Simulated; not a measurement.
# Cl12K4Fe2Sc, PBE: a self-consistent calculation at fixed positions

Program: an electronic-structure code (development build), plane waves with its own PAW datasets. The cell is a crystal's, with a point defect. It was generated, and needn't be a real material.

## Input

Lengths are in Å, energies in eV and positions fractional. Keys for the starting density, mixing and convergence are left out.

```yaml
crystal:
  lattice:
    - [-4.782693, 9.711726, 4.827165]
    - [4.92662, -0.010206, 4.991504]
    - [4.827575, 4.833884, 0.088839]
  atoms:
    - { symbol: Cl, position: [0.361174, 0.600117, 0.277366] }
    - { symbol: Cl, position: [0.870851, 0.081365, 0.233666] }
    - { symbol: Cl, position: [0.116883, 0.900025, 0.210566] }
    - { symbol: Cl, position: [0.605483, 0.343065, 0.265081] }
    - { symbol: Cl, position: [0.114276, 0.884385, 0.777141] }
    - { symbol: Cl, position: [0.627935, 0.394414, 0.74252] }
    - { symbol: Cl, position: [0.402236, 0.643801, 0.754046] }
    - { symbol: Cl, position: [0.896576, 0.152592, 0.741167] }
    - { symbol: Cl, position: [0.129515, 0.362027, 0.770588] }
    - { symbol: Cl, position: [0.63311, 0.848459, 0.746263] }
    - { symbol: Cl, position: [0.389434, 0.144902, 0.235837] }
    - { symbol: Cl, position: [0.880535, 0.616919, 0.234016] }
    - { symbol: K, position: [0.113649, 0.383301, 0.29392] }
    - { symbol: K, position: [0.639375, 0.892459, 0.237373] }
    - { symbol: K, position: [0.391378, 0.087032, 0.7852] }
    - { symbol: K, position: [0.882535, 0.574531, 0.748355] }
    - { symbol: Fe, position: [0.004257, 0.984377, 0.978477] }
    - { symbol: Fe, position: [0.485609, 0.499456, 0.018818] }
    - { symbol: Sc, position: [0.24615, 0.736564, 0.58518] }
kpoints:
  mp_grid: { grid: [2, 3, 3], shift: [0.0, 0.0, 0.5] }
magnetization:
  spin_polarized: false
scf:
  occupations: { method: fermi_dirac }
  lower_state_search: "off"
hamiltonian:
  pseudopotentials: { kind: paw }
  xc: pbe
total_charge: -1
basis:
  ecutwfc: 420
```

## Result

- Free energy: -30221.2048 eV per cell, -1590.5897 eV per atom (its zero depends on the PAW datasets)
- Energy extrapolated to zero smearing: -30221.1463 eV per cell
- Valence electrons: 164
- k-points at the start of the run: 10
- Spin: not polarised

Electrons near each atom are the smooth valence density's integral over a sphere (radii in Å: Cl 1.28, K 1.40, Fe 1.40, Sc 1.40). The spheres may overlap, only waves up to 11 Å⁻¹ are summed, and the values aren't ionic charges.

| Atom | Electrons |
|---|---|
| Cl 1 | 6.28 |
| Cl 2 | 6.23 |
| Cl 3 | 6.31 |
| Cl 4 | 6.22 |
| Cl 5 | 6.54 |
| Cl 6 | 6.18 |
| Cl 7 | 6.41 |
| Cl 8 | 6.30 |
| Cl 9 | 6.29 |
| Cl 10 | 6.20 |
| Cl 11 | 6.31 |
| Cl 12 | 6.20 |
| K 13 | 7.82 |
| K 14 | 7.82 |
| K 15 | 7.82 |
| K 16 | 7.82 |
| Fe 17 | 16.28 |
| Fe 18 | 15.90 |
| Sc 19 | 9.63 |

Long-wave Fourier components of the smooth valence density, as its integral over the cell times exp(-iG·r), in electrons:

| h k l | d, Å | Re | Im |
|---|---|---|---|
| 1 0 0 | 11.128 | 1.05 | -10.2 |
| 0 1 0 | 5.959 | -0.60 | 8.29 |
| 0 1 1 | 5.891 | 0.22 | -4.22 |
| 1 0 1 | 5.822 | 4.53 | 8.30 |
| 1 -1 0 | 5.690 | 19.0 | 0.67 |
| 1 1 1 | 5.674 | 34.3 | 6.26 |
| 2 0 0 | 5.564 | 26.5 | 0.89 |
| 0 0 1 | 5.538 | 23.4 | 4.96 |
| 1 1 0 | 4.904 | 29.6 | 2.03 |
| 2 0 1 | 4.847 | 30.6 | 2.45 |
| 1 -1 -1 | 4.839 | 30.0 | 0.77 |
| 2 1 1 | 4.496 | 2.34 | 12.5 |
| 2 -1 0 | 4.483 | 0.36 | 4.86 |
| 1 0 -1 | 4.391 | -3.37 | 1.26 |

This state isn't known to be the ground state.
